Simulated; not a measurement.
# Ni2Sb2S2, r2SCAN +U with spin-orbit coupling: a self-consistent calculation at fixed positions

Program: an electronic-structure code (development build), plane waves with its own PAW datasets. The cell is a known structure type with other elements put in, at an estimated volume. It was generated, and needn't be a real material.

## Input

Lengths are in Å, energies in eV and positions fractional. Keys for the starting density, mixing and convergence are left out.

```yaml
crystal:
  lattice:
    - [4.807453, 0.0, 0.0]
    - [0.0, 5.773285, 0.0]
    - [0.0, 0.0, 3.559469]
  atoms:
    - { symbol: Ni, position: [0.2806, 0.0, 0.0], spin: 2, spin_axis: [1.0, 0.0, 0.0] }
    - { symbol: Ni, position: [0.7194, 0.5, 0.5], spin: 2, spin_axis: [1.0, 0.0, 0.0] }
    - { symbol: Sb, position: [0.0412, 0.374, 0.0] }
    - { symbol: Sb, position: [0.9588, 0.874, 0.5] }
    - { symbol: S, position: [0.454, 0.6337, 0.0] }
    - { symbol: S, position: [0.546, 0.1337, 0.5] }
kpoints:
  mp_grid: { grid: [4, 3, 5], shift: [0.5, 0.5, 0.5] }
magnetization:
  noncollinear: true
  spin_orbit: true
scf:
  occupations: { method: gaussian, width: 0.0877 }
hamiltonian:
  pseudopotentials: { kind: paw_fr }
  xc: r2scan
  hubbard:
    projectors: all-electron-ortho-atomic
    sites: [{ species: Ni, l: d, u_eff: 4.93 }]
basis:
  ecutwfc: 500
```

## Result

- Free energy: -26472.7806 eV per cell, -4412.1301 eV per atom (its zero depends on the PAW datasets)
- Energy extrapolated to zero smearing: -26472.7791 eV per cell
- Valence electrons: 78
- k-points at the start of the run: 20
- Spin: spinor wavefunctions
- Total spin moment of the cell: about (2.0, 0.0, 0.0) μB

Electrons near each atom are the smooth valence density's integral over a sphere (radii in Å: Ni 1.38, Sb 1.40, S 1.32). The spheres may overlap, only waves up to 11 Å⁻¹ are summed, and the values aren't ionic charges. The spin moments are the program's own, under a smooth weight round each atom that overlaps its neighbours', so an atom can show some of a neighbour's spin and they needn't add up to the total.

| Atom | Electrons | Spin moment (x, y, z), μB |
|---|---|---|
| Ni 1 | 18.16 | 0.88, 0.00, 0.00 |
| Ni 2 | 18.16 | 0.88, 0.00, 0.00 |
| Sb 3 | 13.30 | -0.01, 0.00, 0.00 |
| Sb 4 | 13.30 | -0.01, 0.00, 0.00 |
| S 5 | 5.53 | 0.11, 0.00, 0.00 |
| S 6 | 5.53 | 0.11, 0.00, 0.00 |

Eigenvalues of the Hubbard occupation matrices (spin and orbital together):

- Ni 1 3d: 0.51 0.52 0.94 0.95 0.96 0.97 0.98 0.98 0.98 0.98
- Ni 2 3d: 0.51 0.52 0.94 0.95 0.96 0.97 0.98 0.98 0.98 0.98

Long-wave Fourier components of the smooth valence density, as the integral over the cell of the density times exp(-iG·r), in electrons:

| h k l | d, Å | Re | Im |
|---|---|---|---|
| 1 0 0 | 4.808 | 8.46 | 0.00 |
| 1 1 0 | 3.694 | -2.27 | -24.2 |
| 1 -1 0 | 3.694 | 2.27 | -24.2 |
| 0 1 1 | 3.030 | 11.4 | -8.77 |
| 0 1 -1 | 3.030 | 11.4 | -8.77 |
| 0 2 0 | 2.887 | 26.1 | 12.2 |
| 1 0 1 | 2.861 | 0.00 | -32.0 |
| 1 0 -1 | 2.861 | 0.00 | -32.0 |
| 1 1 1 | 2.563 | -12.7 | -13.3 |
| 1 1 -1 | 2.563 | -12.7 | -13.3 |
| 1 -1 1 | 2.563 | -12.7 | 13.3 |
| 1 -1 -1 | 2.563 | -12.7 | 13.3 |
| 1 2 0 | 2.475 | -4.42 | 17.7 |
| 1 -2 0 | 2.475 | -4.42 | -17.7 |

This state isn't known to be the ground state.
